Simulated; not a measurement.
# GaMn3N, PBE with spin-orbit coupling: a self-consistent calculation at fixed positions

Program: an electronic-structure code (development build), plane waves with its own PAW datasets. The cell is strained, with displaced atoms. It was generated, and needn't be a real material.

## Input

Lengths are in Å, energies in eV and positions fractional. Keys for the starting density, mixing and convergence are left out.

```yaml
crystal:
  lattice:
    - [3.874928, 0.04956, 0.031841]
    - [0.04956, 3.996666, -0.021429]
    - [0.031841, -0.021429, 3.983251]
  atoms:
    - { symbol: Ga, position: [0.004679, 0.016118, 0.986273] }
    - { symbol: Mn, position: [0.991062, 0.506383, 0.500566], spin: 4.5, spin_axis: [0.00799, -0.00538, 0.99995] }
    - { symbol: Mn, position: [0.49981, 0.001866, 0.502513], spin: -4.5, spin_axis: [0.00799, -0.00538, 0.99995] }
    - { symbol: Mn, position: [0.482434, 0.513604, 0.021563], spin: 4.5, spin_axis: [0.00799, -0.00538, 0.99995] }
    - { symbol: "N", position: [0.499806, 0.488439, 0.495352] }
kpoints:
  mp_grid: { grid: [5, 5, 5], shift: [0.5, 0.0, 0.0] }
magnetization:
  noncollinear: true
  spin_orbit: true
scf:
  occupations: { method: gaussian, width: 0.0111 }
hamiltonian:
  pseudopotentials: { kind: paw_fr }
  xc: pbe
basis:
  ecutwfc: 420
```

## Result

- Free energy: -15865.4118 eV per cell, -3173.0824 eV per atom (its zero depends on the PAW datasets)
- Energy extrapolated to zero smearing: -15865.4118 eV per cell
- Valence electrons: 63
- k-points at the start of the run: 125
- Spin: spinor wavefunctions
- Total spin moment of the cell: about (0.0, 0.1, -0.2) μB

Electrons near each atom are the smooth valence density's integral over a sphere (radii in Å: Ga 1.40, Mn 1.40, N 1.02). The spheres may overlap, only waves up to 11 Å⁻¹ are summed, and the values aren't ionic charges. The spin moments are the program's own, under a smooth weight round each atom that overlaps its neighbours', so an atom can show some of a neighbour's spin and they needn't add up to the total.

| Atom | Electrons | Spin moment (x, y, z), μB |
|---|---|---|
| Ga 1 | 12.10 | 0.00, 0.00, 0.00 |
| Mn 2 | 14.91 | -0.03, -1.66, 1.73 |
| Mn 3 | 14.76 | -1.92, 0.12, -1.69 |
| Mn 4 | 14.80 | 1.92, 1.67, -0.19 |
| N 5 | 5.16 | 0.01, -0.01, 0.02 |

Long-wave Fourier components of the smooth valence density, as the integral over the cell of the density times exp(-iG·r), in electrons:

| h k l | d, Å | Re | Im |
|---|---|---|---|
| 0 1 0 | 3.995 | -5.55 | 0.03 |
| 0 0 1 | 3.983 | -5.70 | -0.63 |
| 1 0 0 | 3.874 | -5.40 | -0.96 |
| 0 1 -1 | 2.836 | 1.79 | -2.42 |
| 1 1 0 | 2.817 | 1.85 | -0.71 |
| 0 1 1 | 2.805 | 2.16 | 2.25 |
| 1 0 1 | 2.800 | 1.93 | 0.18 |
| 1 0 -1 | 2.754 | 2.16 | -3.93 |
| 1 -1 0 | 2.747 | 1.73 | 1.23 |
| 1 1 1 | 2.304 | 30.7 | -1.68 |
| 1 1 -1 | 2.295 | 30.4 | -0.18 |
| 1 -1 1 | 2.282 | 30.4 | 2.58 |
| 1 -1 -1 | 2.241 | 29.5 | 3.95 |
| 0 2 0 | 1.998 | 31.2 | -3.13 |

This state isn't known to be the ground state.
